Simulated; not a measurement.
# Si2CeEr2, a composed functional: a self-consistent calculation at fixed positions

Program: an electronic-structure code (development build), plane waves with its own PAW datasets. The cell is a known structure type with other elements put in, at an estimated volume. It was generated, and needn't be a real material.

## Input

Lengths are in Å, energies in eV and positions fractional. Keys for the starting density, mixing and convergence are left out.

```yaml
crystal:
  lattice:
    - [0.0, 4.363591, 0.0]
    - [4.363591, 0.0, 0.0]
    - [2.181796, 2.181796, -5.388374]
  atoms:
    - { symbol: Si, position: [0.377, 0.377, 0.246] }
    - { symbol: Si, position: [0.623, 0.623, 0.754] }
    - { symbol: Ce, position: [0.0, 0.0, 0.0] }
    - { symbol: Er, position: [0.75, 0.25, 0.5] }
    - { symbol: Er, position: [0.25, 0.75, 0.5] }
kpoints:
  mp_grid: { grid: [3, 3, 2], shift: [0, 0, 0] }
magnetization:
  spin_polarized: false
scf:
  occupations: { method: fermi_dirac }
hamiltonian:
  pseudopotentials: { kind: paw }
  xc:
    exchange: pbe
    correlation: pbe
    exx: [{ coeff: 0.234, omega: 0.546 }, { coeff: 0.05 }]
basis:
  ecutwfc: 420
```

## Result

The hybrid ran on the mesh above. Its free energy and density were then corrected to a 5×5×4 mesh, by adding the change that a PBE run showed between the two meshes.

- Free energy: -32016.6586 eV per cell, -6403.3317 eV per atom (its zero depends on the PAW datasets)
- Valence electrons: 64
- k-points at the start of the run: 8
- Spin: not polarised

Electrons near each atom are the smooth valence density's integral over a sphere (radii in Å: Si 1.40, Ce 1.40, Er 1.40). The spheres may overlap, only waves up to 11 Å⁻¹ are summed, and the values aren't ionic charges.

| Atom | Electrons |
|---|---|
| Si 1 | 3.67 |
| Si 2 | 3.67 |
| Ce 3 | 9.23 |
| Er 4 | 20.55 |
| Er 5 | 20.55 |

Long-wave Fourier components of the smooth valence density, as its integral over the cell times exp(-iG·r), in electrons:

| h k l | d, Å | Re | Im |
|---|---|---|---|
| 0 0 1 | 5.388 | -29.2 | 0.00 |
| 0 1 0 | 4.045 | 3.77 | 0.00 |
| 0 1 1 | 4.045 | 3.77 | 0.00 |
| 1 0 0 | 4.045 | 3.77 | 0.00 |
| 1 0 1 | 4.045 | 3.77 | 0.00 |
| 1 1 1 | 3.086 | -22.6 | 0.00 |
| 1 -1 0 | 3.086 | -22.6 | 0.00 |
| 0 1 2 | 2.773 | 5.09 | 0.00 |
| 0 1 -1 | 2.773 | 5.09 | 0.00 |
| 1 0 2 | 2.773 | 5.09 | 0.00 |
| 1 0 -1 | 2.773 | 5.09 | 0.00 |
| 0 0 2 | 2.694 | 29.0 | 0.00 |
| 1 1 0 | 2.678 | 30.4 | 0.00 |
| 1 1 2 | 2.678 | 30.4 | 0.00 |

This state isn't known to be the ground state.
